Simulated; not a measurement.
# Cr2S2C, r2SCANh: a self-consistent calculation at fixed positions

Program: an electronic-structure code (development build), plane waves with its own PAW datasets. The cell is a known structure type with other elements put in, at an estimated volume. It was generated, and needn't be a real material.

## Input

Lengths are in Å, energies in eV and positions fractional. Keys for the starting density, mixing and convergence are left out.

```yaml
crystal:
  lattice:
    - [1.603963, 2.778138, 0.0]
    - [-1.603963, 2.778138, 0.0]
    - [0.0, -1.852092, 8.317021]
  atoms:
    - { symbol: Cr, position: [0.374, 0.374, 0.122], spin: 3.0 }
    - { symbol: Cr, position: [0.626, 0.626, 0.878], spin: 3.0 }
    - { symbol: S, position: [0.23, 0.23, 0.69] }
    - { symbol: S, position: [0.77, 0.77, 0.31] }
    - { symbol: C, position: [0.0, 0.0, 0.0] }
kpoints:
  mp_grid: { grid: [4, 4, 1], shift: [0, 0, 0] }
magnetization:
  spin_polarized: true
scf:
  occupations: { method: fermi_dirac }
hamiltonian:
  pseudopotentials: { kind: paw }
  xc: r2scanh
basis:
  ecutwfc: 500
```

## Result

The hybrid ran on the mesh above. Its free energy and density were then corrected to a 6×6×2 mesh, by adding the change that an r2SCAN run showed between the two meshes.

- Free energy: -8828.3015 eV per cell, -1765.6603 eV per atom (its zero depends on the PAW datasets)
- Valence electrons: 44
- k-points at the start of the run: 7
- Spin: collinear
- Total spin moment of the cell: about 4.2 μB

Electrons near each atom are the smooth valence density's integral over a sphere (radii in Å: Cr 1.40, S 1.32, C 1.06). The spheres may overlap, only waves up to 11 Å⁻¹ are summed, and the values aren't ionic charges. The spin moments are the program's own, from other spheres that don't overlap.

| Atom | Electrons | Spin moment, μB |
|---|---|---|
| Cr 1 | 13.75 | 2.34 |
| Cr 2 | 13.75 | 2.34 |
| S 3 | 5.27 | -0.27 |
| S 4 | 5.27 | -0.27 |
| C 5 | 3.91 | -0.46 |

Long-wave Fourier components of the smooth valence density, as its integral over the cell times exp(-iG·r), in electrons:

| h k l | d, Å | Re | Im |
|---|---|---|---|
| 0 0 1 | 8.317 | 18.6 | 0.00 |
| 0 0 2 | 4.159 | -1.79 | 0.00 |
| 0 0 3 | 2.772 | -5.71 | 0.00 |
| 0 1 0 | 2.761 | -9.69 | 0.00 |
| 1 0 0 | 2.761 | -9.69 | 0.00 |
| 1 1 -1 | 2.761 | -9.68 | 0.00 |
| 0 1 -1 | 2.712 | -2.24 | 0.00 |
| 1 0 -1 | 2.712 | -2.24 | 0.00 |
| 1 1 0 | 2.712 | -2.24 | 0.00 |
| 0 1 1 | 2.538 | -11.3 | 0.00 |
| 1 0 1 | 2.538 | -11.3 | 0.00 |
| 1 1 -2 | 2.538 | -11.3 | 0.00 |
| 0 1 -2 | 2.427 | 14.6 | 0.00 |
| 1 0 -2 | 2.427 | 14.6 | 0.00 |

This state isn't known to be the ground state. A hybrid can settle in a wrong state on a partly filled d or f shell, so these values are doubtful.
